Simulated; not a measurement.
# Ba3Si6, PBEsol: a self-consistent calculation at fixed positions

Program: an electronic-structure code (development build), plane waves with its own PAW datasets. The cell is a known structure type with other elements put in, at an estimated volume, with no exact symmetry. It was generated, and needn't be a real material.

## Input

Lengths are in Å, energies in eV and positions fractional. Keys for the starting density, mixing and convergence are left out.

```yaml
crystal:
  lattice:
    - [2.53951592, 4.46864705, -0.01482018]
    - [-2.62272487, 4.51668833, 0.04976343]
    - [-0.0927569, 0.02897504, 7.59082035]
  atoms:
    - { symbol: Ba, position: [0.50165, 0.999536, 0.83374] }
    - { symbol: Ba, position: [0.020501, 0.498069, 0.162252] }
    - { symbol: Ba, position: [0.512719, 0.482328, 0.495379] }
    - { symbol: Si, position: [0.156259, 0.681238, 0.833142] }
    - { symbol: Si, position: [0.309375, 0.849528, 0.148096] }
    - { symbol: Si, position: [0.15093, 0.180332, 0.501743] }
    - { symbol: Si, position: [0.838197, 0.336333, 0.813672] }
    - { symbol: Si, position: [0.675839, 0.154195, 0.172557] }
    - { symbol: Si, position: [0.858974, 0.823741, 0.489732] }
kpoints:
  mp_grid: { grid: [4, 4, 3], shift: [0.0, 0.0, 0.5] }
magnetization:
  spin_polarized: false
scf:
  occupations: { method: fermi_dirac }
  lower_state_search: "off"
hamiltonian:
  pseudopotentials: { kind: paw }
  xc: pbesol
basis:
  ecutwfc: 420
```

## Result

- Free energy: -21310.6555 eV per cell, -2367.8506 eV per atom (its zero depends on the PAW datasets)
- Energy extrapolated to zero smearing: -21310.5352 eV per cell
- Valence electrons: 54
- k-points at the start of the run: 26
- Spin: not polarised

Electrons near each atom are the smooth valence density's integral over a sphere (radii in Å: Ba 1.40, Si 1.40). The spheres may overlap, only waves up to 11 Å⁻¹ are summed, and the values aren't ionic charges.

| Atom | Electrons |
|---|---|
| Ba 1 | 7.73 |
| Ba 2 | 7.73 |
| Ba 3 | 7.74 |
| Si 4 | 3.20 |
| Si 5 | 3.20 |
| Si 6 | 3.22 |
| Si 7 | 3.21 |
| Si 8 | 3.20 |
| Si 9 | 3.20 |

Long-wave Fourier components of the smooth valence density, as its integral over the cell times exp(-iG·r), in electrons:

| h k l | d, Å | Re | Im |
|---|---|---|---|
| 0 0 1 | 7.589 | 0.07 | 0.03 |
| 0 1 0 | 4.511 | -3.47 | -0.68 |
| 1 1 0 | 4.492 | -3.42 | 1.02 |
| 1 0 0 | 4.440 | -2.59 | -0.36 |
| 0 1 1 | 3.921 | 3.67 | 6.56 |
| 1 1 1 | 3.878 | -5.82 | -0.10 |
| 1 0 -1 | 3.862 | 3.52 | 4.45 |
| 1 1 -1 | 3.853 | -7.73 | 0.26 |
| 0 1 -1 | 3.835 | 3.80 | -4.45 |
| 1 0 1 | 3.803 | 2.42 | -6.50 |
| 0 0 2 | 3.795 | 0.16 | 0.00 |
| 0 1 2 | 2.941 | -2.68 | 3.87 |
| 1 0 -2 | 2.910 | -1.56 | 4.18 |
| 1 1 2 | 2.909 | 4.37 | -0.05 |

This state isn't known to be the ground state.
